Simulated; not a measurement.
# V2O4, r2SCAN +U: a self-consistent calculation at fixed positions

Program: an electronic-structure code (development build), plane waves with its own PAW datasets. The cell is a known structure type with other elements put in, at an estimated volume. It was generated, and needn't be a real material.

## Input

Lengths are in Å, energies in eV and positions fractional. Keys for the starting density, mixing and convergence are left out.

```yaml
crystal:
  lattice:
    - [4.48266838, 0.0, 0.0]
    - [0.0, 4.48266838, 0.0]
    - [0.0, 0.0, 2.94668958]
  atoms:
    - { symbol: V, position: [0.0, 0.0, 0.0], spin: 1.0 }
    - { symbol: V, position: [0.5, 0.5, 0.5], spin: 1.0 }
    - { symbol: O, position: [0.304, 0.304, 0.0] }
    - { symbol: O, position: [0.696, 0.696, 0.0] }
    - { symbol: O, position: [0.804, 0.196, 0.5] }
    - { symbol: O, position: [0.196, 0.804, 0.5] }
kpoints:
  mp_grid: { grid: [4, 4, 6], shift: [0.0, 0.0, 0.0] }
magnetization:
  spin_polarized: true
scf:
  occupations: { method: fermi_dirac }
hamiltonian:
  pseudopotentials: { kind: paw }
  xc: r2scan
  hubbard:
    projectors: all-electron-ortho-atomic
    sites: [{ species: V, l: d, u_eff: 2.65 }]
basis:
  ecutwfc: 500
```

## Result

- Free energy: -8109.4159 eV per cell, -1351.5693 eV per atom (its zero depends on the PAW datasets)
- Energy extrapolated to zero smearing: -8109.4155 eV per cell
- Valence electrons: 50
- k-points at the start of the run: 24
- Spin: collinear
- Total spin moment of the cell: about 2.0 μB

Electrons near each atom are the smooth valence density's integral over a sphere (radii in Å: V 1.40, O 0.95). The spheres may overlap, only waves up to 11 Å⁻¹ are summed, and the values aren't ionic charges. The spin moments are the program's own, from other spheres that don't overlap.

| Atom | Electrons | Spin moment, μB |
|---|---|---|
| V 1 | 13.25 | 0.88 |
| V 2 | 13.25 | 0.88 |
| O 3 | 5.81 | -0.05 |
| O 4 | 5.81 | -0.05 |
| O 5 | 5.81 | -0.05 |
| O 6 | 5.81 | -0.05 |

Long-wave Fourier components of the smooth valence density, as its integral over the cell times exp(-iG·r), in electrons:

| h k l | d, Å | Re | Im |
|---|---|---|---|
| 1 1 0 | 3.170 | 18.8 | 0.00 |
| 1 -1 0 | 3.170 | 18.8 | 0.00 |
| 0 1 1 | 2.462 | 8.69 | 0.00 |
| 0 1 -1 | 2.462 | 8.69 | 0.00 |
| 1 0 1 | 2.462 | 8.69 | 0.00 |
| 1 0 -1 | 2.462 | 8.69 | 0.00 |
| 0 2 0 | 2.241 | 1.88 | 0.00 |
| 2 0 0 | 2.241 | 1.88 | 0.00 |
| 1 1 1 | 2.158 | -11.9 | 0.00 |
| 1 1 -1 | 2.158 | -11.9 | 0.00 |
| 1 -1 1 | 2.158 | 11.9 | 0.00 |
| 1 -1 -1 | 2.158 | 11.9 | 0.00 |
| 1 2 0 | 2.005 | 7.44 | 0.00 |
| 1 -2 0 | 2.005 | -7.44 | 0.00 |

This state isn't known to be the ground state.
